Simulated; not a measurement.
# N8Zn4Ge3As, r2SCAN: a self-consistent calculation at fixed positions

Program: an electronic-structure code (development build), plane waves with its own PAW datasets. The cell is a crystal's, with a point defect. It was generated, and needn't be a real material.

## Input

Lengths are in Å, energies in eV and positions fractional. Keys for the starting density, mixing and convergence are left out.

```yaml
crystal:
  lattice:
    - [5.602437, 0.017299, -0.002029]
    - [0.02043, 6.5994, -0.014247]
    - [-0.001932, -0.011489, 5.358568]
  atoms:
    - { symbol: "N", position: [0.080128, 0.118598, 0.374864] }
    - { symbol: "N", position: [0.93381, 0.896146, 0.895203] }
    - { symbol: "N", position: [0.425543, 0.635916, 0.870149] }
    - { symbol: "N", position: [0.573544, 0.392842, 0.332226] }
    - { symbol: Zn, position: [0.089936, 0.615813, 0.993712] }
    - { symbol: Zn, position: [0.911544, 0.375825, 0.518143] }
    - { symbol: Zn, position: [0.438081, 0.113576, 0.520745] }
    - { symbol: Zn, position: [0.563563, 0.882465, 0.996195] }
    - { symbol: Ge, position: [0.098388, 0.142086, 0.003374] }
    - { symbol: As, position: [0.910175, 0.876177, 0.476496] }
    - { symbol: Ge, position: [0.409011, 0.612248, 0.494542] }
    - { symbol: Ge, position: [0.564624, 0.355255, 0.995018] }
    - { symbol: "N", position: [0.093861, 0.622786, 0.415816] }
    - { symbol: "N", position: [0.8826, 0.346353, 0.881082] }
    - { symbol: "N", position: [0.415515, 0.148341, 0.879695] }
    - { symbol: "N", position: [0.602387, 0.865675, 0.363599] }
kpoints:
  mp_grid: { grid: [3, 3, 4], shift: [0.5, 0.5, 0.0] }
magnetization:
  spin_polarized: false
scf:
  occupations: { method: fermi_dirac }
  lower_state_search: "off"
hamiltonian:
  pseudopotentials: { kind: paw }
  xc: r2scan
basis:
  ecutwfc: 500
```

## Result

- Free energy: -34154.0229 eV per cell, -2134.6264 eV per atom (its zero depends on the PAW datasets)
- Energy extrapolated to zero smearing: -34153.9785 eV per cell
- Valence electrons: 145
- k-points at the start of the run: 19
- Spin: not polarised

Electrons near each atom are the smooth valence density's integral over a sphere (radii in Å: N 1.02, Zn 1.40, Ge 1.40, As 1.40). The spheres may overlap, only waves up to 11 Å⁻¹ are summed, and the values aren't ionic charges.

| Atom | Electrons |
|---|---|
| N 1 | 4.88 |
| N 2 | 4.78 |
| N 3 | 4.88 |
| N 4 | 4.99 |
| Zn 5 | 11.43 |
| Zn 6 | 11.73 |
| Zn 7 | 11.59 |
| Zn 8 | 11.83 |
| Ge 9 | 13.67 |
| As 10 | 14.57 |
| Ge 11 | 13.61 |
| Ge 12 | 14.22 |
| N 13 | 4.99 |
| N 14 | 5.00 |
| N 15 | 5.20 |
| N 16 | 4.98 |

Long-wave Fourier components of the smooth valence density, as its integral over the cell times exp(-iG·r), in electrons:

| h k l | d, Å | Re | Im |
|---|---|---|---|
| 0 1 0 | 6.599 | 0.84 | -2.91 |
| 1 0 0 | 5.602 | -2.47 | -1.24 |
| 0 0 1 | 5.359 | 0.58 | 0.48 |
| 1 1 0 | 4.284 | 3.85 | 3.76 |
| 1 -1 0 | 4.258 | 2.56 | 1.63 |
| 0 1 -1 | 4.169 | -2.14 | -7.58 |
| 0 1 1 | 4.151 | 3.89 | -9.52 |
| 1 0 -1 | 3.874 | -4.14 | -2.53 |
| 1 0 1 | 3.871 | -1.76 | -4.47 |
| 1 1 -1 | 3.352 | -2.62 | -1.96 |
| 1 1 1 | 3.341 | 0.13 | -4.52 |
| 1 -1 1 | 3.337 | 0.82 | -8.42 |
| 1 -1 -1 | 3.330 | -1.18 | 2.39 |
| 0 2 0 | 3.300 | -0.73 | 0.32 |

This state isn't known to be the ground state.
